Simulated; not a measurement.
# AgMgAs, PBE: a self-consistent calculation at fixed positions

Program: an electronic-structure code (development build), plane waves with its own PAW datasets. The cell is strained, with displaced atoms. It was generated, and needn't be a real material.

## Input

Lengths are in Å, energies in eV and positions fractional. Keys for the starting density, mixing and convergence are left out.

```yaml
crystal:
  lattice:
    - [-0.006226, 3.048631, 3.043076]
    - [3.014974, -0.02759, 3.064439]
    - [3.047164, 3.102185, -0.05978]
  atoms:
    - { symbol: Ag, position: [0.23045, 0.270026, 0.258466] }
    - { symbol: Mg, position: [0.017547, 0.975144, 0.996253] }
    - { symbol: As, position: [0.51319, 0.522211, 0.495774] }
kpoints:
  mp_grid: { grid: [5, 5, 5], shift: [0.5, 0.0, 0.5] }
magnetization:
  spin_polarized: false
scf:
  occupations: { method: fermi_dirac }
  lower_state_search: "off"
hamiltonian:
  pseudopotentials: { kind: paw }
  xc: pbe
basis:
  ecutwfc: 420
```

## Result

- Free energy: -14370.9989 eV per cell, -4790.3330 eV per atom (its zero depends on the PAW datasets)
- Energy extrapolated to zero smearing: -14370.9952 eV per cell
- Valence electrons: 44
- k-points at the start of the run: 63
- Spin: not polarised

Electrons near each atom are the smooth valence density's integral over a sphere (radii in Å: Ag 1.40, Mg 1.40, As 1.40). The spheres may overlap, only waves up to 11 Å⁻¹ are summed, and the values aren't ionic charges.

| Atom | Electrons |
|---|---|
| Ag 1 | 18.35 |
| Mg 2 | 9.00 |
| As 3 | 14.12 |

Long-wave Fourier components of the smooth valence density, as the integral over the cell of the density times exp(-iG·r), in electrons:

| h k l | d, Å | Re | Im |
|---|---|---|---|
| 0 0 1 | 3.599 | -4.37 | -14.2 |
| 0 1 0 | 3.549 | -5.34 | -11.2 |
| 1 0 0 | 3.517 | -1.83 | -13.8 |
| 1 1 1 | 3.508 | -2.55 | 16.6 |
| 1 0 1 | 3.088 | 4.51 | -2.11 |
| 1 1 0 | 3.083 | 4.26 | -1.88 |
| 0 1 1 | 3.034 | 4.53 | 2.40 |
| 0 1 -1 | 2.211 | 23.2 | -1.17 |
| 1 0 -1 | 2.176 | 22.8 | -0.01 |
| 1 1 2 | 2.173 | 22.8 | -1.74 |
| 1 -1 0 | 2.155 | 22.3 | 1.11 |
| 2 1 1 | 2.154 | 22.5 | -1.72 |
| 1 2 1 | 2.149 | 22.0 | -2.80 |
| 1 0 2 | 1.879 | -1.29 | 7.40 |

This state isn't known to be the ground state.
